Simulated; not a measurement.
# Na2O, PBE: a self-consistent calculation at fixed positions

Program: an electronic-structure code (development build), plane waves with its own PAW datasets. The cell is a slab in vacuum. It was generated, and needn't be a real material.

## Input

Lengths are in Å, energies in eV and positions fractional. Keys for the starting density, mixing and convergence are left out.

```yaml
crystal:
  lattice:
    - [4.137275, 0.0, 0.0]
    - [-2.030865, -3.499721, 0.0]
    - [0.0, 0.0, 10.648428]
  atoms:
    - { symbol: Na, position: [0.516155, 0.523793, 0.191763] }
    - { symbol: Na, position: [0.140559, 0.840749, 0.043036] }
    - { symbol: O, position: [0.830703, 0.197096, 0.14346] }
kpoints:
  mp_grid: { grid: [5, 5, 1], shift: [0.0, 0.0, 0.0] }
magnetization:
  spin_polarized: false
scf:
  occupations: { method: fermi_dirac }
  lower_state_search: "off"
hamiltonian:
  pseudopotentials: { kind: paw }
  xc: pbe
basis:
  ecutwfc: 420
```

## Result

- Free energy: -3540.5254 eV per cell, -1180.1751 eV per atom (its zero depends on the PAW datasets)
- Energy extrapolated to zero smearing: -3540.5247 eV per cell
- Valence electrons: 24
- k-points at the start of the run: 13
- Spin: not polarised

Electrons near each atom are the smooth valence density's integral over a sphere (radii in Å: Na 1.40, O 0.95). The spheres may overlap, only waves up to 11 Å⁻¹ are summed, and the values aren't ionic charges.

| Atom | Electrons |
|---|---|
| Na 1 | 8.33 |
| Na 2 | 8.24 |
| O 3 | 5.48 |

Long-wave Fourier components of the smooth valence density, as its integral over the cell times exp(-iG·r), in electrons:

| h k l | d, Å | Re | Im |
|---|---|---|---|
| 0 0 1 | 10.648 | 15.2 | -15.2 |
| 0 0 2 | 5.324 | -0.44 | -15.1 |
| 1 0 0 | 3.578 | -0.03 | -0.20 |
| 0 0 3 | 3.550 | -6.04 | -4.14 |
| 1 -1 0 | 3.545 | 1.42 | -2.51 |
| 0 1 0 | 3.500 | -1.48 | 2.10 |
| 1 0 1 | 3.392 | 5.91 | 1.18 |
| 1 0 -1 | 3.392 | 0.64 | -5.56 |
| 1 -1 1 | 3.363 | -0.20 | -7.21 |
| 1 -1 -1 | 3.363 | -3.08 | -0.63 |
| 0 1 1 | 3.325 | 1.01 | 7.17 |
| 0 1 -1 | 3.325 | 3.27 | -1.06 |
| 1 0 2 | 2.970 | 9.67 | -5.67 |
| 1 0 -2 | 2.970 | 6.38 | -5.90 |

This state isn't known to be the ground state.
